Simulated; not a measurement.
# Ir4As12, a composed functional: a self-consistent calculation at fixed positions

Program: an electronic-structure code (development build), plane waves with its own PAW datasets. The cell is strained, with displaced atoms. It was generated, and needn't be a real material.

## Input

Lengths are in Å, energies in eV and positions fractional. Keys for the starting density, mixing and convergence are left out.

```yaml
crystal:
  lattice:
    - [-4.312937, 4.311678, 4.312754]
    - [4.312184, -4.311432, 4.311754]
    - [4.313203, 4.311698, -4.312508]
  atoms:
    - { symbol: Ir, position: [0.496558, 0.499086, 0.498067] }
    - { symbol: Ir, position: [0.004199, 0.001371, 0.510557] }
    - { symbol: Ir, position: [0.501704, 0.006236, 0.003154] }
    - { symbol: Ir, position: [0.998064, 0.498998, 0.007361] }
    - { symbol: As, position: [0.498741, 0.147426, 0.349519] }
    - { symbol: As, position: [0.798139, 0.145967, 0.650855] }
    - { symbol: As, position: [0.507554, 0.856168, 0.650332] }
    - { symbol: As, position: [0.201324, 0.855703, 0.347616] }
    - { symbol: As, position: [0.341761, 0.489723, 0.13987] }
    - { symbol: As, position: [0.651737, 0.796392, 0.144578] }
    - { symbol: As, position: [0.648231, 0.506441, 0.85782] }
    - { symbol: As, position: [0.346318, 0.196958, 0.851381] }
    - { symbol: As, position: [0.14295, 0.349065, 0.490637] }
    - { symbol: As, position: [0.141941, 0.651907, 0.798129] }
    - { symbol: As, position: [0.856207, 0.655398, 0.510159] }
    - { symbol: As, position: [0.853766, 0.349993, 0.203094] }
kpoints:
  mp_grid: { grid: [3, 3, 3], shift: [0.5, 0.5, 0.5] }
magnetization:
  spin_polarized: false
scf:
  occupations: { method: fermi_dirac, width: 0.0135 }
  lower_state_search: "off"
hamiltonian:
  pseudopotentials: { kind: paw }
  xc: { exchange: r2scan, correlation: pbe }
basis:
  ecutwfc: 500
```

## Result

- Free energy: -106163.0194 eV per cell, -6635.1887 eV per atom (its zero depends on the PAW datasets)
- Energy extrapolated to zero smearing: -106163.0194 eV per cell
- Valence electrons: 248
- k-points at the start of the run: 14
- Spin: not polarised

Electrons near each atom are the smooth valence density's integral over a sphere (radii in Å: Ir 1.40, As 1.40). The spheres may overlap, only waves up to 11 Å⁻¹ are summed, and the values aren't ionic charges.

| Atom | Electrons |
|---|---|
| Ir 1 | 16.16 |
| Ir 2 | 16.22 |
| Ir 3 | 16.20 |
| Ir 4 | 16.21 |
| As 5 | 14.20 |
| As 6 | 14.20 |
| As 7 | 14.18 |
| As 8 | 14.19 |
| As 9 | 14.19 |
| As 10 | 14.16 |
| As 11 | 14.19 |
| As 12 | 14.27 |
| As 13 | 14.18 |
| As 14 | 14.15 |
| As 15 | 14.21 |
| As 16 | 14.26 |

Long-wave Fourier components of the smooth valence density, as its integral over the cell times exp(-iG·r), in electrons:

| h k l | d, Å | Re | Im |
|---|---|---|---|
| 1 0 -1 | 6.099 | -17.5 | -0.09 |
| 0 0 1 | 6.098 | -16.9 | 0.11 |
| 0 1 0 | 6.098 | -16.7 | -0.99 |
| 1 0 0 | 6.098 | -16.2 | -0.15 |
| 1 -1 0 | 6.098 | -17.4 | -0.81 |
| 0 1 -1 | 6.098 | -17.3 | -2.28 |
| 1 -1 -1 | 4.313 | -32.1 | -2.39 |
| 1 1 -1 | 4.312 | -32.4 | -1.16 |
| 1 -1 1 | 4.312 | -31.1 | 1.53 |
| 1 0 -2 | 3.521 | -19.1 | 2.40 |
| 2 -1 -1 | 3.521 | -17.9 | 1.53 |
| 2 0 -1 | 3.521 | -17.7 | -0.99 |
| 1 1 -2 | 3.521 | -17.4 | -0.82 |
| 0 1 1 | 3.521 | -19.1 | 1.50 |

This state isn't known to be the ground state.
